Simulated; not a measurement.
# I8Au2Li2, r2SCAN: a self-consistent calculation at fixed positions

Program: an electronic-structure code (development build), plane waves with its own PAW datasets. The cell is a slab in vacuum. It was generated, and needn't be a real material.

## Input

Lengths are in Å, energies in eV and positions fractional. Keys for the starting density, mixing and convergence are left out.

```yaml
crystal:
  lattice:
    - [4.272276, 0.0, 0.0]
    - [-0.164173, 7.275844, 0.0]
    - [0.0, 0.0, 27.13295668]
  atoms:
    - { symbol: I, position: [0.040698, 0.193398, 0.67779831] }
    - { symbol: I, position: [0.489883, 0.184159, 0.33209739] }
    - { symbol: I, position: [0.098177, 0.625828, 0.55847005] }
    - { symbol: I, position: [0.526377, 0.771607, 0.43432975] }
    - { symbol: Au, position: [0.035718, 0.910226, 0.6186854] }
    - { symbol: Au, position: [0.493327, 0.450853, 0.38632213] }
    - { symbol: I, position: [0.389295, 0.717252, 0.68672784] }
    - { symbol: I, position: [0.812657, 0.62282, 0.31327216] }
    - { symbol: I, position: [0.74626, 0.12395, 0.55741178] }
    - { symbol: I, position: [0.211437, 0.286851, 0.45050178] }
    - { symbol: Li, position: [0.558942, 0.400187, 0.62130947] }
    - { symbol: Li, position: [0.022305, 0.964025, 0.38897815] }
kpoints:
  mp_grid: { grid: [4, 3, 1], shift: [0.0, 0.5, 0.0] }
magnetization:
  spin_polarized: false
scf:
  occupations: { method: fermi_dirac }
  lower_state_search: "off"
hamiltonian:
  pseudopotentials: { kind: paw }
  xc: r2scan
efield:
  axis: 3
  dipole_correction: true
basis:
  ecutwfc: 500
```

## Result

- Free energy: -86966.5350 eV per cell, -7247.2113 eV per atom (its zero depends on the PAW datasets)
- Energy extrapolated to zero smearing: -86966.5292 eV per cell
- Valence electrons: 180
- k-points at the start of the run: 7
- Spin: not polarised

Electrons near each atom are the smooth valence density's integral over a sphere (radii in Å: I 1.40, Au 1.40, Li 1.40). The spheres may overlap, only waves up to 11 Å⁻¹ are summed, and the values aren't ionic charges.

| Atom | Electrons |
|---|---|
| I 1 | 15.11 |
| I 2 | 15.20 |
| I 3 | 15.09 |
| I 4 | 15.12 |
| Au 5 | 17.85 |
| Au 6 | 18.10 |
| I 7 | 15.04 |
| I 8 | 15.08 |
| I 9 | 15.11 |
| I 10 | 15.20 |
| Li 11 | 2.43 |
| Li 12 | 2.47 |

Long-wave Fourier components of the smooth valence density, as its integral over the cell times exp(-iG·r), in electrons:

| h k l | d, Å | Re | Im |
|---|---|---|---|
| 0 0 1 | 27.133 | -124 | 1.16 |
| 0 0 2 | 13.566 | 12.2 | 0.75 |
| 0 0 3 | 9.044 | 55.5 | -3.76 |
| 0 1 0 | 7.276 | -5.39 | 0.86 |
| 0 1 1 | 7.028 | -7.42 | 25.6 |
| 0 1 -1 | 7.028 | 12.8 | -23.3 |
| 0 0 4 | 6.783 | -42.4 | 3.39 |
| 0 1 2 | 6.412 | 14.8 | -34.1 |
| 0 1 -2 | 6.412 | -12.2 | 27.0 |
| 0 1 3 | 5.669 | -8.99 | 19.3 |
| 0 1 -3 | 5.669 | 7.88 | -15.6 |
| 0 0 5 | 5.427 | 1.20 | 0.84 |
| 0 1 4 | 4.962 | -4.25 | 0.54 |
| 0 1 -4 | 4.962 | -2.58 | -0.14 |

This state isn't known to be the ground state.
